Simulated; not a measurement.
# Cd2Cu2F8, PBE: a self-consistent calculation at fixed positions

Program: an electronic-structure code (development build), plane waves with its own PAW datasets. The cell matches entry 4030528 of the Crystallography Open Database, at 1.008 times its volume per atom.

## Input

Lengths are in Å, energies in eV and positions fractional. Keys for the starting density, mixing and convergence are left out.

```yaml
crystal:
  lattice:
    - [0.0, 5.342549, 0.0]
    - [5.342549, 0.0, 0.0]
    - [2.671274, 2.671274, -5.17409]
  atoms:
    - { symbol: Cd, position: [0.25, 0.25, 0.5] }
    - { symbol: Cd, position: [0.75, 0.75, 0.5] }
    - { symbol: Cu, position: [0.5, 0.0, 0.0] }
    - { symbol: Cu, position: [0.0, 0.5, 0.0] }
    - { symbol: F, position: [0.8101, 0.3101, 0.746] }
    - { symbol: F, position: [0.3101, 0.4439, 0.746] }
    - { symbol: F, position: [0.4439, 0.9439, 0.746] }
    - { symbol: F, position: [0.9439, 0.8101, 0.746] }
    - { symbol: F, position: [0.6899, 0.5561, 0.254] }
    - { symbol: F, position: [0.1899, 0.6899, 0.254] }
    - { symbol: F, position: [0.0561, 0.1899, 0.254] }
    - { symbol: F, position: [0.5561, 0.0561, 0.254] }
kpoints:
  mp_grid: { grid: [4, 4, 4], shift: [0.0, 0.0, 0.0] }
magnetization:
  spin_polarized: false
scf:
  occupations: { method: fermi_dirac }
  lower_state_search: "off"
hamiltonian:
  pseudopotentials: { kind: paw }
  xc: pbe
basis:
  ecutwfc: 420
```

## Result

- Free energy: -36225.5744 eV per cell, -3018.7979 eV per atom (its zero depends on the PAW datasets)
- Energy extrapolated to zero smearing: -36225.4501 eV per cell
- Valence electrons: 134
- k-points at the start of the run: 13
- Spin: not polarised

Electrons near each atom are the smooth valence density's integral over a sphere (radii in Å: Cd 1.40, Cu 1.40, F 0.96). The spheres may overlap, only waves up to 11 Å⁻¹ are summed, and the values aren't ionic charges.

| Atom | Electrons |
|---|---|
| Cd 1 | 18.57 |
| Cd 2 | 18.57 |
| Cu 3 | 18.94 |
| Cu 4 | 18.94 |
| F 5 | 6.70 |
| F 6 | 6.70 |
| F 7 | 6.70 |
| F 8 | 6.70 |
| F 9 | 6.70 |
| F 10 | 6.70 |
| F 11 | 6.70 |
| F 12 | 6.70 |

Long-wave Fourier components of the smooth valence density, as its integral over the cell times exp(-iG·r), in electrons:

| h k l | d, Å | Re | Im |
|---|---|---|---|
| 0 0 1 | 5.174 | -1.46 | 0.00 |
| 1 1 1 | 3.778 | -9.03 | 0.00 |
| 1 -1 0 | 3.778 | -9.03 | 0.00 |
| 1 1 0 | 3.051 | -56.0 | 0.00 |
| 1 1 2 | 3.051 | -56.0 | 0.00 |
| 1 -1 -1 | 3.051 | -56.0 | 0.00 |
| 1 -1 1 | 3.051 | -56.0 | 0.00 |
| 0 2 1 | 2.671 | 24.8 | 0.00 |
| 2 0 1 | 2.671 | 24.8 | 0.00 |
| 0 0 2 | 2.587 | 11.1 | 0.00 |
| 0 2 0 | 2.374 | 3.65 | 0.00 |
| 0 2 2 | 2.374 | 3.65 | 0.00 |
| 2 0 0 | 2.374 | 3.65 | 0.00 |
| 2 0 2 | 2.374 | 3.65 | 0.00 |

This state isn't known to be the ground state.
